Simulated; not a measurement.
# Gd4S8, PBE +U: a self-consistent calculation at fixed positions

Program: an electronic-structure code (development build), plane waves with its own PAW datasets. The cell is strained, with displaced atoms. It was generated, and needn't be a real material.

## Input

Lengths are in Å, energies in eV and positions fractional. Keys for the starting density, mixing and convergence are left out.

```yaml
crystal:
  lattice:
    - [-3.945052, -0.231597, 3.916469]
    - [4.103871, 0.048404, 4.075288]
    - [0.280001, 7.89964, -0.183194]
  atoms:
    - { symbol: Gd, position: [0.977595, 0.998984, 0.997352], spin: 7.0 }
    - { symbol: Gd, position: [0.478538, 0.49321, 0.507941], spin: 7.0 }
    - { symbol: Gd, position: [0.992169, 0.490178, 0.257511], spin: 7.0 }
    - { symbol: Gd, position: [0.483899, 0.001198, 0.7554], spin: 7.0 }
    - { symbol: S, position: [0.004217, 0.266857, 0.624349] }
    - { symbol: S, position: [0.492001, 0.748748, 0.127362] }
    - { symbol: S, position: [0.264617, 0.51465, 0.884241] }
    - { symbol: S, position: [0.754524, 0.015071, 0.379164] }
    - { symbol: S, position: [0.264154, 0.010741, 0.377338] }
    - { symbol: S, position: [0.754352, 0.495584, 0.880504] }
    - { symbol: S, position: [0.015068, 0.734977, 0.601971] }
    - { symbol: S, position: [0.493573, 0.249931, 0.138719] }
kpoints:
  mp_grid: { grid: [3, 3, 3], shift: [0.0, 0.5, 0.5] }
magnetization:
  spin_polarized: true
scf:
  occupations: { method: fermi_dirac }
hamiltonian:
  pseudopotentials: { kind: paw }
  xc: pbe
  hubbard:
    sites: [{ species: Gd, l: f, u_eff: 5.94 }]
    projectors: all-electron-ortho-atomic
basis:
  ecutwfc: 420
```

## Result

- Free energy: -44547.5507 eV per cell, -3712.2959 eV per atom (its zero depends on the PAW datasets)
- Energy extrapolated to zero smearing: -44547.4173 eV per cell
- Valence electrons: 120
- k-points at the start of the run: 14
- Spin: collinear
- Total spin moment of the cell: about 31.2 μB

Electrons near each atom are the smooth valence density's integral over a sphere (radii in Å: Gd 1.40, S 1.32). The spheres may overlap, only waves up to 11 Å⁻¹ are summed, and the values aren't ionic charges. The spin moments are the program's own, from other spheres that don't overlap.

| Atom | Electrons | Spin moment, μB |
|---|---|---|
| Gd 1 | 15.61 | 7.56 |
| Gd 2 | 15.63 | 7.43 |
| Gd 3 | 15.62 | 7.41 |
| Gd 4 | 15.63 | 7.52 |
| S 5 | 5.16 | -0.08 |
| S 6 | 5.15 | -0.07 |
| S 7 | 5.12 | -0.07 |
| S 8 | 5.12 | -0.07 |
| S 9 | 5.15 | -0.06 |
| S 10 | 5.16 | -0.09 |
| S 11 | 5.15 | -0.08 |
| S 12 | 5.15 | -0.06 |

Long-wave Fourier components of the smooth valence density, as its integral over the cell times exp(-iG·r), in electrons:

| h k l | d, Å | Re | Im |
|---|---|---|---|
| 0 0 1 | 7.878 | -0.93 | -0.06 |
| 0 1 0 | 5.783 | -0.99 | -2.06 |
| 1 0 0 | 5.545 | -0.55 | -1.65 |
| 1 0 -1 | 4.722 | 11.9 | 19.9 |
| 0 1 1 | 4.699 | 15.7 | 16.1 |
| 0 1 -1 | 4.625 | 17.8 | -13.5 |
| 1 0 1 | 4.367 | 15.5 | -11.8 |
| 1 -1 0 | 4.014 | -1.69 | 1.64 |
| 1 1 0 | 3.990 | -0.09 | 1.40 |
| 0 0 2 | 3.939 | 1.38 | 1.36 |
| 1 -1 -1 | 3.685 | 0.00 | 0.61 |
| 1 1 -1 | 3.631 | 0.89 | -1.83 |
| 1 1 1 | 3.492 | 1.32 | -0.04 |
| 1 -1 1 | 3.478 | 1.69 | 1.21 |

This state isn't known to be the ground state.
